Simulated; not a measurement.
# Ba2Cd2Sb4, r2SCAN: a self-consistent calculation at fixed positions

Program: an electronic-structure code (development build), plane waves with its own PAW datasets. The cell is a crystal's, with a point defect. It was generated, and needn't be a real material.

## Input

Lengths are in Å, energies in eV and positions fractional. Keys for the starting density, mixing and convergence are left out.

```yaml
crystal:
  lattice:
    - [-0.089303, 4.762352, -0.105134]
    - [8.608191, -2.544784, -0.020942]
    - [2.848266, 0.100347, -7.085228]
  atoms:
    - { symbol: Ba, position: [0.861569, 0.716857, 0.588144] }
    - { symbol: Ba, position: [0.997234, 0.001047, 0.004605] }
    - { symbol: Cd, position: [0.337519, 0.663108, 0.971468] }
    - { symbol: Cd, position: [0.679938, 0.343576, 0.032638] }
    - { symbol: Sb, position: [0.200837, 0.413615, 0.802753] }
    - { symbol: Sb, position: [0.791271, 0.584702, 0.2001] }
    - { symbol: Sb, position: [0.496028, 0.995139, 0.687497] }
    - { symbol: Sb, position: [0.501616, 0.003178, 0.321473] }
kpoints:
  mp_grid: { grid: [4, 3, 3], shift: [0.5, 0.5, 0.0] }
magnetization:
  spin_polarized: false
scf:
  occupations: { method: fermi_dirac }
  lower_state_search: "off"
hamiltonian:
  pseudopotentials: { kind: paw }
  xc: r2scan
basis:
  ecutwfc: 500
```

## Result

- Free energy: -54465.6751 eV per cell, -6808.2094 eV per atom (its zero depends on the PAW datasets)
- Energy extrapolated to zero smearing: -54465.5886 eV per cell
- Valence electrons: 120
- k-points at the start of the run: 18
- Spin: not polarised

Electrons near each atom are the smooth valence density's integral over a sphere (radii in Å: Ba 1.40, Cd 1.40, Sb 1.40). The spheres may overlap, only waves up to 11 Å⁻¹ are summed, and the values aren't ionic charges.

| Atom | Electrons |
|---|---|
| Ba 1 | 7.39 |
| Ba 2 | 7.41 |
| Cd 3 | 18.79 |
| Cd 4 | 18.76 |
| Sb 5 | 13.19 |
| Sb 6 | 13.13 |
| Sb 7 | 13.13 |
| Sb 8 | 13.18 |

Long-wave Fourier components of the smooth valence density, as the integral over the cell of the density times exp(-iG·r), in electrons:

| h k l | d, Å | Re | Im |
|---|---|---|---|
| 0 1 0 | 7.910 | -9.74 | 8.41 |
| 0 0 1 | 7.055 | 34.8 | 3.66 |
| 0 1 1 | 6.684 | -25.8 | -6.36 |
| 1 -1 0 | 4.621 | -23.9 | -3.87 |
| 1 0 0 | 4.491 | -22.5 | 5.30 |
| 0 1 -1 | 4.483 | -28.7 | -4.41 |
| 0 2 1 | 4.202 | -22.4 | -0.43 |
| 1 0 1 | 4.077 | 22.2 | -0.88 |
| 1 -1 -1 | 3.993 | 21.3 | 3.15 |
| 0 2 0 | 3.955 | 18.9 | -1.15 |
| 0 1 2 | 3.808 | -9.08 | 4.27 |
| 1 -1 1 | 3.750 | -24.6 | 5.18 |
| 1 -2 0 | 3.626 | -4.50 | -2.39 |
| 1 -2 -1 | 3.575 | 26.5 | 3.81 |

This state isn't known to be the ground state.
